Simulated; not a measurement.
# Mn2Sc2O4, PBEsol: a self-consistent calculation at fixed positions

Program: an electronic-structure code (development build), plane waves with its own PAW datasets. The cell is a known structure type with other elements put in, at an estimated volume. It was generated, and needn't be a real material.

## Input

Lengths are in Å, energies in eV and positions fractional. Keys for the starting density, mixing and convergence are left out.

```yaml
crystal:
  lattice:
    - [1.6360463, 2.83371117, 0.0]
    - [-1.6360463, 2.83371117, 0.0]
    - [0.0, 0.0, 11.6045145]
  atoms:
    - { symbol: Mn, position: [0.3333, 0.3334, 0.25], spin: 4.5, spin_axis: [0.0, 0.0, 1.0] }
    - { symbol: Mn, position: [0.6666, 0.6667, 0.75], spin: -4.5, spin_axis: [0.0, 0.0, 1.0] }
    - { symbol: Sc, position: [0.0, 0.0, 0.0] }
    - { symbol: Sc, position: [0.0, 0.0, 0.5] }
    - { symbol: O, position: [0.3333, 0.3334, 0.08945] }
    - { symbol: O, position: [0.6666, 0.6667, 0.58945] }
    - { symbol: O, position: [0.3333, 0.3334, 0.41055] }
    - { symbol: O, position: [0.6667, 0.6667, 0.91055] }
kpoints:
  mp_grid: { grid: [6, 6, 2], shift: [0.0, 0.0, 0.5] }
magnetization:
  noncollinear: true
  spin_orbit: false
scf:
  occupations: { method: fermi_dirac }
hamiltonian:
  pseudopotentials: { kind: paw }
  xc: pbesol
basis:
  ecutwfc: 420
```

## Result

- Free energy: -14212.8101 eV per cell, -1776.6013 eV per atom (its zero depends on the PAW datasets)
- Energy extrapolated to zero smearing: -14212.7930 eV per cell
- Valence electrons: 76
- k-points at the start of the run: 36
- Spin: spinor wavefunctions
- Total spin moment of the cell: about (0.0, 0.0, 0.0) μB

Electrons near each atom are the smooth valence density's integral over a sphere (radii in Å: Mn 1.40, Sc 1.40, O 0.95). The spheres may overlap, only waves up to 11 Å⁻¹ are summed, and the values aren't ionic charges. The spin moments are the program's own, under a smooth weight round each atom that overlaps its neighbours', so an atom can show some of a neighbour's spin and they needn't add up to the total.

| Atom | Electrons | Spin moment (x, y, z), μB |
|---|---|---|
| Mn 1 | 14.65 | 0.00, 0.00, 3.47 |
| Mn 2 | 14.65 | 0.00, 0.00, -3.47 |
| Sc 3 | 9.89 | 0.00, 0.00, 0.00 |
| Sc 4 | 9.89 | 0.00, 0.00, 0.00 |
| O 5 | 5.74 | 0.00, 0.00, 0.26 |
| O 6 | 5.74 | 0.00, 0.00, -0.26 |
| O 7 | 5.74 | 0.00, 0.00, 0.26 |
| O 8 | 5.74 | 0.00, 0.00, -0.26 |

Long-wave Fourier components of the smooth valence density, as its integral over the cell times exp(-iG·r), in electrons:

| h k l | d, Å | Re | Im |
|---|---|---|---|
| 0 0 2 | 5.802 | 1.16 | 0.00 |
| 0 0 4 | 2.901 | 21.7 | 0.00 |
| 0 1 0 | 2.834 | -6.62 | 0.01 |
| 1 0 0 | 2.834 | -6.62 | 0.00 |
| 1 1 0 | 2.834 | -6.61 | 0.00 |
| 0 1 1 | 2.753 | -24.7 | 0.01 |
| 0 1 -1 | 2.753 | 24.7 | -0.01 |
| 1 0 1 | 2.753 | -24.7 | -0.01 |
| 1 0 -1 | 2.753 | 24.7 | 0.01 |
| 1 1 1 | 2.753 | 24.7 | 0.00 |
| 1 1 -1 | 2.753 | -24.7 | 0.00 |
| 0 1 2 | 2.546 | 16.6 | 0.00 |
| 0 1 -2 | 2.546 | 16.6 | 0.00 |
| 1 0 2 | 2.546 | 16.6 | 0.00 |

This state isn't known to be the ground state.
